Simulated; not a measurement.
# Hf2Zn4, a composed functional: a self-consistent calculation at fixed positions

Program: an electronic-structure code (development build), plane waves with its own PAW datasets. The cell is strained, with displaced atoms. It was generated, and needn't be a real material.

## Input

Lengths are in Å, energies in eV and positions fractional. Keys for the starting density, mixing and convergence are left out.

```yaml
crystal:
  lattice:
    - [0.017926, 3.788302, 3.748418]
    - [3.813808, 0.020518, 3.745826]
    - [3.776931, 3.748833, 0.057395]
  atoms:
    - { symbol: Hf, position: [0.984353, 0.962455, 0.033169] }
    - { symbol: Hf, position: [0.232469, 0.298727, 0.225389] }
    - { symbol: Zn, position: [0.669999, 0.680038, 0.521879] }
    - { symbol: Zn, position: [0.162684, 0.573882, 0.665008] }
    - { symbol: Zn, position: [0.677455, 0.621285, 0.123628] }
    - { symbol: Zn, position: [0.621348, 0.141273, 0.642025] }
kpoints:
  mp_grid: { grid: [3, 3, 3], shift: [0, 0, 0] }
magnetization:
  spin_polarized: false
scf:
  occupations: { method: fermi_dirac, width: 0.0583 }
hamiltonian:
  pseudopotentials: { kind: paw }
  xc:
    exchange: pbe
    correlation: pbe
    exx: { coeff: 0.147, omega: 0.137 }
basis:
  ecutwfc: 420
```

## Result

The hybrid ran on the mesh above. Its free energy and density were then corrected to a 4×4×4 mesh, by adding the change that a PBE run showed between the two meshes.

- Free energy: -44718.2110 eV per cell, -7453.0352 eV per atom (its zero depends on the PAW datasets)
- Valence electrons: 100
- k-points at the start of the run: 14
- Spin: not polarised

Electrons near each atom are the smooth valence density's integral over a sphere (radii in Å: Hf 1.40, Zn 1.40). The spheres may overlap, only waves up to 11 Å⁻¹ are summed, and the values aren't ionic charges.

| Atom | Electrons |
|---|---|
| Hf 1 | 23.94 |
| Hf 2 | 23.87 |
| Zn 3 | 11.64 |
| Zn 4 | 11.46 |
| Zn 5 | 11.59 |
| Zn 6 | 11.41 |

Long-wave Fourier components of the smooth valence density, as its integral over the cell times exp(-iG·r), in electrons:

| h k l | d, Å | Re | Im |
|---|---|---|---|
| 1 1 1 | 4.372 | 3.46 | 14.8 |
| 1 0 0 | 4.344 | 12.0 | -2.72 |
| 0 1 0 | 4.340 | -0.03 | -2.43 |
| 0 0 1 | 4.283 | 9.66 | -14.3 |
| 0 1 1 | 3.786 | 5.39 | 3.79 |
| 1 0 1 | 3.758 | 10.6 | -8.34 |
| 1 1 0 | 3.718 | -9.21 | 12.5 |
| 1 -1 0 | 2.674 | 31.0 | 5.23 |
| 1 2 1 | 2.672 | 30.1 | 4.11 |
| 2 1 1 | 2.664 | 30.6 | 3.95 |
| 1 1 2 | 2.660 | 32.6 | -7.64 |
| 1 0 -1 | 2.633 | 27.9 | 1.31 |
| 0 1 -1 | 2.622 | 23.2 | -2.70 |
| 1 2 2 | 2.287 | 19.2 | -21.9 |

This state isn't known to be the ground state.
